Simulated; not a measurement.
# Sb2Cs4Se4, PBE: a self-consistent calculation at fixed positions

Program: an electronic-structure code (development build), plane waves with its own PAW datasets. The cell is a known structure type with other elements put in, then strained and with its atoms displaced. It was generated, and needn't be a real material.

## Input

Lengths are in Å, energies in eV and positions fractional. Keys for the starting density, mixing and convergence are left out.

```yaml
crystal:
  lattice:
    - [8.209225, 0.056058, 0.136991]
    - [0.070751, 10.474616, -0.087957]
    - [0.078852, -0.040114, 4.67759]
  atoms:
    - { symbol: Sb, position: [0.494555, 0.515275, 0.992255] }
    - { symbol: Sb, position: [0.9887, 0.005007, 0.968886] }
    - { symbol: Cs, position: [0.403751, 0.837463, 0.408519] }
    - { symbol: Cs, position: [0.574128, 0.176099, 0.48338] }
    - { symbol: Cs, position: [0.929776, 0.667293, 0.516148] }
    - { symbol: Cs, position: [0.065324, 0.316203, 0.468068] }
    - { symbol: Se, position: [0.222338, 0.585102, 0.088306] }
    - { symbol: Se, position: [0.791775, 0.408376, 0.98366] }
    - { symbol: Se, position: [0.698492, 0.913567, 0.029026] }
    - { symbol: Se, position: [0.259775, 0.053828, 0.975647] }
kpoints:
  mp_grid: { grid: [3, 2, 4], shift: [0.5, 0.5, 0.5] }
magnetization:
  spin_polarized: false
scf:
  occupations: { method: fermi_dirac }
  lower_state_search: "off"
hamiltonian:
  pseudopotentials: { kind: paw }
  xc: pbe
basis:
  ecutwfc: 420
```

## Result

- Free energy: -57532.2936 eV per cell, -5753.2294 eV per atom (its zero depends on the PAW datasets)
- Energy extrapolated to zero smearing: -57532.1530 eV per cell
- Valence electrons: 130
- k-points at the start of the run: 12
- Spin: not polarised

Electrons near each atom are the smooth valence density's integral over a sphere (radii in Å: Sb 1.40, Cs 1.40, Se 1.40). The spheres may overlap, only waves up to 11 Å⁻¹ are summed, and the values aren't ionic charges.

| Atom | Electrons |
|---|---|
| Sb 1 | 13.08 |
| Sb 2 | 13.17 |
| Cs 3 | 6.73 |
| Cs 4 | 6.70 |
| Cs 5 | 6.71 |
| Cs 6 | 6.70 |
| Se 7 | 15.12 |
| Se 8 | 14.95 |
| Se 9 | 14.98 |
| Se 10 | 15.16 |

Long-wave Fourier components of the smooth valence density, as its integral over the cell times exp(-iG·r), in electrons:

| h k l | d, Å | Re | Im |
|---|---|---|---|
| 0 1 0 | 10.473 | 2.15 | 2.55 |
| 1 0 0 | 8.205 | 1.57 | -1.09 |
| 1 1 0 | 6.503 | 8.67 | -5.36 |
| 1 -1 0 | 6.415 | 0.35 | 3.37 |
| 0 2 0 | 5.236 | 40.8 | 0.89 |
| 0 0 1 | 4.675 | 53.9 | -7.34 |
| 1 2 0 | 4.442 | -35.6 | -6.20 |
| 1 -2 0 | 4.386 | 34.0 | -3.56 |
| 0 1 -1 | 4.297 | -4.13 | -2.13 |
| 0 1 1 | 4.242 | 9.19 | 7.37 |
| 1 0 1 | 4.122 | -6.68 | 4.90 |
| 2 0 0 | 4.103 | -13.9 | -0.98 |
| 1 0 -1 | 4.004 | 4.87 | -2.09 |
| 1 -1 1 | 3.847 | 29.5 | 12.1 |

This state isn't known to be the ground state.
